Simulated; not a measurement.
# YOs2Ge2, a composed functional: a self-consistent calculation at fixed positions

Program: an electronic-structure code (development build), plane waves with its own PAW datasets. The cell is a known structure type with other elements put in, then strained and with its atoms displaced. It was generated, and needn't be a real material.

## Input

Lengths are in Å, energies in eV and positions fractional. Keys for the starting density, mixing and convergence are left out.

```yaml
crystal:
  lattice:
    - [-0.093359, 4.206093, -0.164522]
    - [4.229244, -0.093359, 0.029463]
    - [2.033643, 2.247894, -5.165681]
  atoms:
    - { symbol: "Y", position: [0.005743, 0.998385, 0.985774] }
    - { symbol: Os, position: [0.734675, 0.230324, 0.50488] }
    - { symbol: Os, position: [0.27701, 0.759351, 0.483818] }
    - { symbol: Ge, position: [0.382772, 0.38141, 0.254847] }
    - { symbol: Ge, position: [0.616276, 0.59356, 0.762473] }
kpoints:
  mp_grid: { grid: [3, 3, 2], shift: [0, 0, 0] }
magnetization:
  spin_polarized: false
scf:
  occupations: { method: fermi_dirac, width: 0.0134 }
hamiltonian:
  pseudopotentials: { kind: paw }
  xc:
    exchange: pbe
    correlation: pbe
    exx: { coeff: 0.461, omega: 0.319 }
basis:
  ecutwfc: 420
```

## Result

The hybrid ran on the mesh above. Its free energy and density were then corrected to a 5×5×4 mesh, by adding the change that a PBE run showed between the two meshes.

- Free energy: -35222.8434 eV per cell, -7044.5687 eV per atom (its zero depends on the PAW datasets)
- Valence electrons: 71
- k-points at the start of the run: 10
- Spin: not polarised

Electrons near each atom are the smooth valence density's integral over a sphere (radii in Å: Y 1.40, Os 1.40, Ge 1.40). The spheres may overlap, only waves up to 11 Å⁻¹ are summed, and the values aren't ionic charges.

| Atom | Electrons |
|---|---|
| Y 1 | 8.72 |
| Os 2 | 15.06 |
| Os 3 | 15.05 |
| Ge 4 | 13.62 |
| Ge 5 | 13.44 |

Long-wave Fourier components of the smooth valence density, as its integral over the cell times exp(-iG·r), in electrons:

| h k l | d, Å | Re | Im |
|---|---|---|---|
| 0 0 1 | 5.087 | -17.5 | -0.24 |
| 1 0 1 | 3.986 | -6.89 | 1.14 |
| 0 1 0 | 3.918 | -8.43 | -1.23 |
| 0 1 1 | 3.887 | -7.83 | 0.29 |
| 1 0 0 | 3.777 | -12.6 | -0.18 |
| 1 -1 0 | 3.044 | 6.20 | -0.45 |
| 1 1 1 | 2.914 | 6.36 | 0.28 |
| 1 0 2 | 2.741 | 17.5 | -0.72 |
| 1 -1 1 | 2.688 | 22.1 | -0.56 |
| 0 1 -1 | 2.659 | 12.6 | 1.08 |
| 0 1 2 | 2.631 | 17.1 | 0.34 |
| 1 1 2 | 2.579 | 17.1 | 1.71 |
| 1 0 -1 | 2.544 | 18.4 | -0.07 |
| 0 0 2 | 2.543 | 1.24 | 3.69 |

This state isn't known to be the ground state.
